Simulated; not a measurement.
# Si2Sn2O10Ca2, r2SCAN: a self-consistent calculation at fixed positions

Program: an electronic-structure code (development build), plane waves with its own PAW datasets. The cell is strained, with displaced atoms. It was generated, and needn't be a real material.

## Input

Lengths are in Å, energies in eV and positions fractional. Keys for the starting density, mixing and convergence are left out.

```yaml
crystal:
  lattice:
    - [-7.224265, 0.16081, -0.064399]
    - [-1.210103, -4.392297, 3.128058]
    - [-1.410435, 4.59747, 3.340006]
  atoms:
    - { symbol: Si, position: [0.258853, 0.823151, 0.181351] }
    - { symbol: Si, position: [0.743213, 0.196003, 0.821572] }
    - { symbol: Sn, position: [0.496221, 0.504141, 0.495796] }
    - { symbol: Sn, position: [0.004794, 0.503133, 0.492024] }
    - { symbol: O, position: [0.247549, 0.41792, 0.596077] }
    - { symbol: O, position: [0.747394, 0.578571, 0.427995] }
    - { symbol: O, position: [0.091193, 0.10957, 0.245842] }
    - { symbol: O, position: [0.411657, 0.757344, 0.903599] }
    - { symbol: O, position: [0.917749, 0.890577, 0.751642] }
    - { symbol: O, position: [0.590854, 0.238052, 0.104529] }
    - { symbol: O, position: [0.630015, 0.176285, 0.589908] }
    - { symbol: O, position: [0.871189, 0.399762, 0.831513] }
    - { symbol: O, position: [0.37791, 0.810329, 0.399551] }
    - { symbol: O, position: [0.130736, 0.612751, 0.192759] }
    - { symbol: Ca, position: [0.755922, 0.83974, 0.160725] }
    - { symbol: Ca, position: [0.259217, 0.165935, 0.831487] }
kpoints:
  mp_grid: { grid: [3, 4, 4], shift: [0.5, 0.0, 0.5] }
magnetization:
  spin_polarized: false
scf:
  occupations: { method: fermi_dirac, width: 0.0199 }
  lower_state_search: "off"
hamiltonian:
  pseudopotentials: { kind: paw }
  xc: r2scan
basis:
  ecutwfc: 500
```

## Result

- Free energy: -22701.1519 eV per cell, -1418.8220 eV per atom (its zero depends on the PAW datasets)
- Energy extrapolated to zero smearing: -22701.1519 eV per cell
- Valence electrons: 116
- k-points at the start of the run: 24
- Spin: not polarised

Electrons near each atom are the smooth valence density's integral over a sphere (radii in Å: Si 1.40, Sn 1.40, O 0.95, Ca 1.40). The spheres may overlap, only waves up to 11 Å⁻¹ are summed, and the values aren't ionic charges.

| Atom | Electrons |
|---|---|
| Si 1 | 6.68 |
| Si 2 | 6.23 |
| Sn 3 | 12.73 |
| Sn 4 | 12.53 |
| O 5 | 5.84 |
| O 6 | 5.85 |
| O 7 | 5.81 |
| O 8 | 5.83 |
| O 9 | 5.76 |
| O 10 | 5.81 |
| O 11 | 5.78 |
| O 12 | 5.87 |
| O 13 | 5.84 |
| O 14 | 5.89 |
| Ca 15 | 8.37 |
| Ca 16 | 8.41 |

Long-wave Fourier components of the smooth valence density, as the integral over the cell of the density times exp(-iG·r), in electrons:

| h k l | d, Å | Re | Im |
|---|---|---|---|
| 1 0 0 | 6.718 | -0.53 | -0.64 |
| 0 0 1 | 5.377 | -17.2 | -0.80 |
| 0 1 0 | 5.144 | -16.8 | 0.71 |
| 1 0 1 | 5.055 | 2.73 | 0.36 |
| 1 1 0 | 4.771 | -2.37 | 0.99 |
| 0 1 -1 | 4.488 | 11.9 | -0.58 |
| 1 -1 1 | 3.774 | -0.37 | 0.37 |
| 1 1 -1 | 3.691 | 0.65 | 0.40 |
| 1 0 -1 | 3.668 | 1.08 | 0.75 |
| 1 -1 0 | 3.629 | -2.08 | 0.25 |
| 1 1 1 | 3.458 | -0.18 | -1.67 |
| 2 0 1 | 3.371 | -30.1 | 0.78 |
| 2 0 0 | 3.359 | 0.97 | 0.48 |
| 2 1 0 | 3.255 | -28.2 | 1.46 |

This state isn't known to be the ground state.
